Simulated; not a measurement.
# Cr3AlB4, PBE: a self-consistent calculation at fixed positions

Program: an electronic-structure code (development build), plane waves with its own PAW datasets. The cell is strained, with displaced atoms. It was generated, and needn't be a real material.

## Input

Lengths are in Å, energies in eV and positions fractional. Keys for the starting density, mixing and convergence are left out.

```yaml
crystal:
  lattice:
    - [3.050237, 0.001603, 0.001053]
    - [0.004308, 8.194557, -0.00368]
    - [0.001046, -0.00136, 3.027466]
  atoms:
    - { symbol: Cr, position: [0.040678, 0.312681, 0.99355] }
    - { symbol: Cr, position: [0.039291, 0.69409, 0.988117] }
    - { symbol: Al, position: [0.521873, 0.497306, 0.52372] }
    - { symbol: B, position: [0.4408, 0.214371, 0.538399] }
    - { symbol: B, position: [0.534588, 0.797563, 0.488107] }
    - { symbol: B, position: [0.986744, 0.119742, 0.53453] }
    - { symbol: B, position: [0.021298, 0.889285, 0.54836] }
    - { symbol: Cr, position: [0.489252, 0.995579, 0.954522] }
kpoints:
  mp_grid: { grid: [6, 3, 6], shift: [0.5, 0.5, 0.5] }
magnetization:
  spin_polarized: false
scf:
  occupations: { method: fermi_dirac }
  lower_state_search: "off"
hamiltonian:
  pseudopotentials: { kind: paw }
  xc: pbe
basis:
  ecutwfc: 420
```

## Result

- Free energy: -11296.3839 eV per cell, -1412.0480 eV per atom (its zero depends on the PAW datasets)
- Energy extrapolated to zero smearing: -11296.3022 eV per cell
- Valence electrons: 57
- k-points at the start of the run: 54
- Spin: not polarised

Electrons near each atom are the smooth valence density's integral over a sphere (radii in Å: Cr 1.40, Al 1.40, B 1.15). The spheres may overlap, only waves up to 11 Å⁻¹ are summed, and the values aren't ionic charges.

| Atom | Electrons |
|---|---|
| Cr 1 | 13.95 |
| Cr 2 | 13.80 |
| Al 3 | 2.46 |
| B 4 | 3.42 |
| B 5 | 3.34 |
| B 6 | 3.44 |
| B 7 | 3.51 |
| Cr 8 | 14.03 |

Long-wave Fourier components of the smooth valence density, as its integral over the cell times exp(-iG·r), in electrons:

| h k l | d, Å | Re | Im |
|---|---|---|---|
| 0 1 0 | 8.195 | 6.53 | 0.36 |
| 0 2 0 | 4.097 | -6.99 | 1.61 |
| 1 0 0 | 3.050 | 8.54 | -5.68 |
| 0 0 1 | 3.027 | 21.9 | 4.97 |
| 1 1 0 | 2.860 | -14.4 | 0.72 |
| 1 -1 0 | 2.858 | -13.1 | 1.08 |
| 0 1 -1 | 2.841 | -0.01 | -2.29 |
| 0 1 1 | 2.839 | -0.03 | 3.16 |
| 0 3 0 | 2.732 | 21.1 | 0.05 |
| 1 2 0 | 2.448 | -17.6 | 2.42 |
| 1 -2 0 | 2.446 | -17.9 | 2.72 |
| 0 2 -1 | 2.436 | -2.83 | -0.70 |
| 0 2 1 | 2.434 | -2.67 | 2.38 |
| 1 0 1 | 2.150 | 7.25 | -4.76 |

This state isn't known to be the ground state.
